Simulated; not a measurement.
# KNb8S2Au, PBE: a self-consistent calculation at fixed positions

Program: an electronic-structure code (development build), plane waves with its own PAW datasets. The cell is disordered. It was generated, and needn't be a real material.

## Input

Lengths are in Å, energies in eV and positions fractional. Keys for the starting density, mixing and convergence are left out.

```yaml
crystal:
  lattice:
    - [6.164259, -0.564288, 4.867406]
    - [-0.510533, 6.165018, 0.646238]
    - [-1.629753, 0.772452, 5.384605]
  atoms:
    - { symbol: K, position: [0.126026, 0.385784, 0.039558] }
    - { symbol: Nb, position: [0.540202, 0.46682, 0.002227] }
    - { symbol: Nb, position: [0.62481, 0.981688, 0.394036] }
    - { symbol: Nb, position: [0.764863, 0.547047, 0.41535] }
    - { symbol: Nb, position: [0.179358, 0.686976, 0.369472] }
    - { symbol: Nb, position: [0.856555, 0.807381, 0.729286] }
    - { symbol: Nb, position: [0.836469, 0.22941, 0.838861] }
    - { symbol: S, position: [0.957425, 0.951696, 0.246473] }
    - { symbol: S, position: [0.337144, 0.081957, 0.276504] }
    - { symbol: Nb, position: [0.408908, 0.305367, 0.556185] }
    - { symbol: Nb, position: [0.172021, 0.893202, 0.840354] }
    - { symbol: Au, position: [0.532155, 0.913391, 0.986299] }
kpoints:
  mp_grid: { grid: [3, 3, 4], shift: [0.5, 0.0, 0.0] }
magnetization:
  spin_polarized: false
scf:
  occupations: { method: fermi_dirac }
  lower_state_search: "off"
hamiltonian:
  pseudopotentials: { kind: paw }
  xc: pbe
basis:
  ecutwfc: 420
```

## Result

- Free energy: -52903.8346 eV per cell, -4408.6529 eV per atom (its zero depends on the PAW datasets)
- Energy extrapolated to zero smearing: -52903.6227 eV per cell
- Valence electrons: 144
- k-points at the start of the run: 19
- Spin: not polarised

Electrons near each atom are the smooth valence density's integral over a sphere (radii in Å: K 1.40, Nb 1.40, S 1.32, Au 1.40). The spheres may overlap, only waves up to 11 Å⁻¹ are summed, and the values aren't ionic charges.

| Atom | Electrons |
|---|---|
| K 1 | 8.09 |
| Nb 2 | 11.29 |
| Nb 3 | 11.26 |
| Nb 4 | 11.22 |
| Nb 5 | 11.24 |
| Nb 6 | 11.44 |
| Nb 7 | 11.22 |
| S 8 | 5.67 |
| S 9 | 5.64 |
| Nb 10 | 11.36 |
| Nb 11 | 11.31 |
| Au 12 | 18.14 |

Long-wave Fourier components of the smooth valence density, as its integral over the cell times exp(-iG·r), in electrons:

| h k l | d, Å | Re | Im |
|---|---|---|---|
| 1 0 0 | 7.253 | -13.6 | 9.33 |
| 0 1 0 | 5.915 | 13.0 | 10.8 |
| 1 0 1 | 5.194 | -12.8 | 5.49 |
| 0 0 1 | 5.068 | 8.41 | 2.60 |
| 1 -1 0 | 5.046 | -5.05 | -6.73 |
| 0 1 1 | 4.594 | 11.7 | 4.21 |
| 1 1 1 | 4.310 | 6.15 | -8.90 |
| 1 1 0 | 4.229 | -5.71 | 8.78 |
| 2 0 1 | 3.696 | 6.65 | -14.4 |
| 2 0 0 | 3.627 | 0.83 | -7.80 |
| 1 -1 1 | 3.593 | -2.55 | 24.4 |
| 1 0 -1 | 3.562 | 0.40 | -8.55 |
| 1 -1 -1 | 3.559 | -9.47 | 9.70 |
| 0 1 -1 | 3.377 | 4.84 | -6.45 |

This state isn't known to be the ground state.
